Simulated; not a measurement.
# CaTe, a composed functional: a self-consistent calculation at fixed positions

Program: an electronic-structure code (development build), plane waves with its own PAW datasets. The cell matches entry 1010881 of the Crystallography Open Database, at 1.001 times its volume per atom.

## Input

Lengths are in Å, energies in eV and positions fractional. Keys for the starting density, mixing and convergence are left out.

```yaml
crystal:
  lattice:
    - [0.0, 3.173929, 3.173929]
    - [3.173929, 0.0, 3.173929]
    - [3.173929, 3.173929, 0.0]
  atoms:
    - { symbol: Ca, position: [0.0, 0.0, 0.0] }
    - { symbol: Te, position: [0.5, 0.5, 0.5] }
kpoints:
  mp_grid: { grid: [5, 5, 5], shift: [0.0, 0.0, 0.0] }
magnetization:
  spin_polarized: false
scf:
  occupations: { method: cold, width: 0.03 }
  lower_state_search: "off"
hamiltonian:
  pseudopotentials: { kind: paw }
  xc: { exchange: slater, correlation: pbe }
basis:
  ecutwfc: 420
```

## Result

- Free energy: -8522.4426 eV per cell, -4261.2213 eV per atom (its zero depends on the PAW datasets)
- Energy extrapolated to zero smearing: -8522.4426 eV per cell
- Valence electrons: 26
- k-points at the start of the run: 10
- Spin: not polarised

Electrons near each atom are the smooth valence density's integral over a sphere (radii in Å: Ca 1.40, Te 1.40). The spheres may overlap, only waves up to 11 Å⁻¹ are summed, and the values aren't ionic charges.

| Atom | Electrons |
|---|---|
| Ca 1 | 8.39 |
| Te 2 | 14.18 |

Long-wave Fourier components of the smooth valence density, as its integral over the cell times exp(-iG·r), in electrons:

| h k l | d, Å | Re | Im |
|---|---|---|---|
| 0 0 1 | 3.665 | -4.55 | 0.00 |
| 0 1 0 | 3.665 | -4.55 | 0.00 |
| 1 0 0 | 3.665 | -4.55 | 0.00 |
| 1 1 1 | 3.665 | -4.55 | 0.00 |
| 0 1 1 | 3.174 | 15.7 | 0.00 |
| 1 0 1 | 3.174 | 15.7 | 0.00 |
| 1 1 0 | 3.174 | 15.7 | 0.00 |
| 0 1 -1 | 2.244 | 11.1 | 0.00 |
| 1 0 -1 | 2.244 | 11.1 | 0.00 |
| 1 1 2 | 2.244 | 11.1 | 0.00 |
| 1 2 1 | 2.244 | 11.1 | 0.00 |
| 1 -1 0 | 2.244 | 11.1 | 0.00 |
| 2 1 1 | 2.244 | 11.1 | 0.00 |
| 0 1 2 | 1.914 | -2.23 | 0.00 |

This state isn't known to be the ground state.
